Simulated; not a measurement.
# S4Rb4Mn2, r2SCAN: a self-consistent calculation at fixed positions

Program: an electronic-structure code (development build), plane waves with its own PAW datasets. The cell is strained, with displaced atoms. It was generated, and needn't be a real material.

## Input

Lengths are in Å, energies in eV and positions fractional. Keys for the starting density, mixing and convergence are left out.

```yaml
crystal:
  lattice:
    - [-0.004402, 0.010999, 6.209489]
    - [6.97063, 0.010375, -0.004979]
    - [3.497091, 6.469916, -3.095755]
  atoms:
    - { symbol: S, position: [0.893791, 0.274937, 0.812545] }
    - { symbol: S, position: [0.113362, 0.708503, 0.200579] }
    - { symbol: S, position: [0.591961, 0.083037, 0.200881] }
    - { symbol: S, position: [0.393334, 0.922414, 0.78801] }
    - { symbol: Rb, position: [0.150533, 0.20592, 0.296633] }
    - { symbol: Rb, position: [0.841272, 0.812128, 0.689479] }
    - { symbol: Rb, position: [0.348039, 0.492931, 0.699504] }
    - { symbol: Rb, position: [0.663938, 0.511181, 0.295092] }
    - { symbol: Mn, position: [0.254197, 0.006915, 0.006489] }
    - { symbol: Mn, position: [0.762975, 0.988802, 0.009819] }
kpoints:
  mp_grid: { grid: [3, 3, 3], shift: [0.0, 0.0, 0.0] }
magnetization:
  spin_polarized: false
scf:
  occupations: { method: tetrahedron }
  lower_state_search: "off"
hamiltonian:
  pseudopotentials: { kind: paw }
  xc: r2scan
basis:
  ecutwfc: 500
```

## Result

- Free energy: -24549.4013 eV per cell, -2454.9401 eV per atom (its zero depends on the PAW datasets)
- Valence electrons: 90
- k-points at the start of the run: 14
- Spin: not polarised

Electrons near each atom are the smooth valence density's integral over a sphere (radii in Å: S 1.32, Rb 1.40, Mn 1.40). The spheres may overlap, only waves up to 11 Å⁻¹ are summed, and the values aren't ionic charges.

| Atom | Electrons |
|---|---|
| S 1 | 5.37 |
| S 2 | 5.36 |
| S 3 | 5.36 |
| S 4 | 5.31 |
| Rb 5 | 7.49 |
| Rb 6 | 7.48 |
| Rb 7 | 7.48 |
| Rb 8 | 7.48 |
| Mn 9 | 14.42 |
| Mn 10 | 14.38 |

Long-wave Fourier components of the smooth valence density, as its integral over the cell times exp(-iG·r), in electrons:

| h k l | d, Å | Re | Im |
|---|---|---|---|
| 0 0 1 | 6.470 | 24.6 | -1.71 |
| 0 1 1 | 6.144 | 24.0 | -0.74 |
| 0 1 0 | 6.129 | 24.3 | 0.03 |
| 1 0 0 | 5.606 | 0.57 | -0.15 |
| 1 0 -1 | 5.591 | 0.65 | 0.46 |
| 1 -1 -1 | 4.640 | 1.58 | -0.76 |
| 1 1 0 | 4.633 | -1.66 | -0.06 |
| 1 1 1 | 3.775 | -3.90 | 0.56 |
| 1 -1 0 | 3.772 | 5.44 | 0.54 |
| 1 -1 -2 | 3.769 | -1.64 | 0.72 |
| 1 1 -1 | 3.759 | 4.20 | -1.56 |
| 0 1 2 | 3.673 | 33.0 | -2.41 |
| 0 1 -1 | 3.663 | 31.3 | -0.32 |
| 1 0 1 | 3.549 | 0.96 | -0.67 |

This state isn't known to be the ground state.
